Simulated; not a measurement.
# Sm4S4, r2SCAN: a self-consistent calculation at fixed positions

Program: an electronic-structure code (development build), plane waves with its own PAW datasets. The cell is strained, with displaced atoms. It was generated, and needn't be a real material.

## Input

Lengths are in Å, energies in eV and positions fractional. Keys for the starting density, mixing and convergence are left out.

```yaml
crystal:
  lattice:
    - [-5.984772, -0.078047, -0.064057]
    - [0.064057, -0.024219, 6.004138]
    - [3.102461, 5.90358, 3.009878]
  atoms:
    - { symbol: Sm, position: [0.737004, 0.311375, 0.485999] }
    - { symbol: Sm, position: [0.253497, 0.775671, 0.450746] }
    - { symbol: Sm, position: [0.992449, 0.504712, 0.051476] }
    - { symbol: Sm, position: [0.447826, 0.929981, 0.960704] }
    - { symbol: S, position: [0.98911, 0.922826, 0.041299] }
    - { symbol: S, position: [0.532879, 0.459089, 0.054624] }
    - { symbol: S, position: [0.720688, 0.753506, 0.502782] }
    - { symbol: S, position: [0.244057, 0.220696, 0.483914] }
kpoints:
  mp_grid: { grid: [4, 4, 3], shift: [0.0, 0.0, 0.0] }
magnetization:
  spin_polarized: false
scf:
  occupations: { method: fermi_dirac, width: 0.0516 }
  lower_state_search: standard
hamiltonian:
  pseudopotentials: { kind: paw }
  xc: r2scan
basis:
  ecutwfc: 500
```

## Result

- Free energy: -36652.0760 eV per cell, -4581.5095 eV per atom (its zero depends on the PAW datasets)
- Energy extrapolated to zero smearing: -36652.0292 eV per cell
- Valence electrons: 88
- k-points at the start of the run: 26
- Spin: not polarised

Electrons near each atom are the smooth valence density's integral over a sphere (radii in Å: Sm 1.40, S 1.32). The spheres may overlap, only waves up to 11 Å⁻¹ are summed, and the values aren't ionic charges.

| Atom | Electrons |
|---|---|
| Sm 1 | 13.77 |
| Sm 2 | 13.85 |
| Sm 3 | 13.87 |
| Sm 4 | 13.74 |
| S 5 | 5.58 |
| S 6 | 5.48 |
| S 7 | 5.39 |
| S 8 | 5.48 |

Long-wave Fourier components of the smooth valence density, as its integral over the cell times exp(-iG·r), in electrons:

| h k l | d, Å | Re | Im |
|---|---|---|---|
| 0 0 1 | 5.875 | -0.85 | -9.63 |
| 1 0 -1 | 5.389 | 4.35 | 3.87 |
| 0 1 0 | 5.364 | -3.43 | 7.78 |
| 0 1 1 | 5.327 | 1.84 | 13.4 |
| 1 0 0 | 5.275 | -1.27 | -2.26 |
| 1 -1 -1 | 4.284 | 0.79 | 0.77 |
| 1 1 0 | 4.192 | 2.01 | -12.7 |
| 1 -1 -2 | 3.483 | -20.8 | 1.56 |
| 1 1 -1 | 3.453 | -23.7 | 5.02 |
| 1 -1 0 | 3.440 | -25.5 | -8.15 |
| 1 1 1 | 3.374 | -20.9 | -2.99 |
| 1 0 -2 | 3.317 | -8.31 | 9.86 |
| 0 1 -1 | 3.293 | -0.34 | -0.60 |
| 0 1 2 | 3.267 | -6.24 | 14.2 |

This state isn't known to be the ground state.
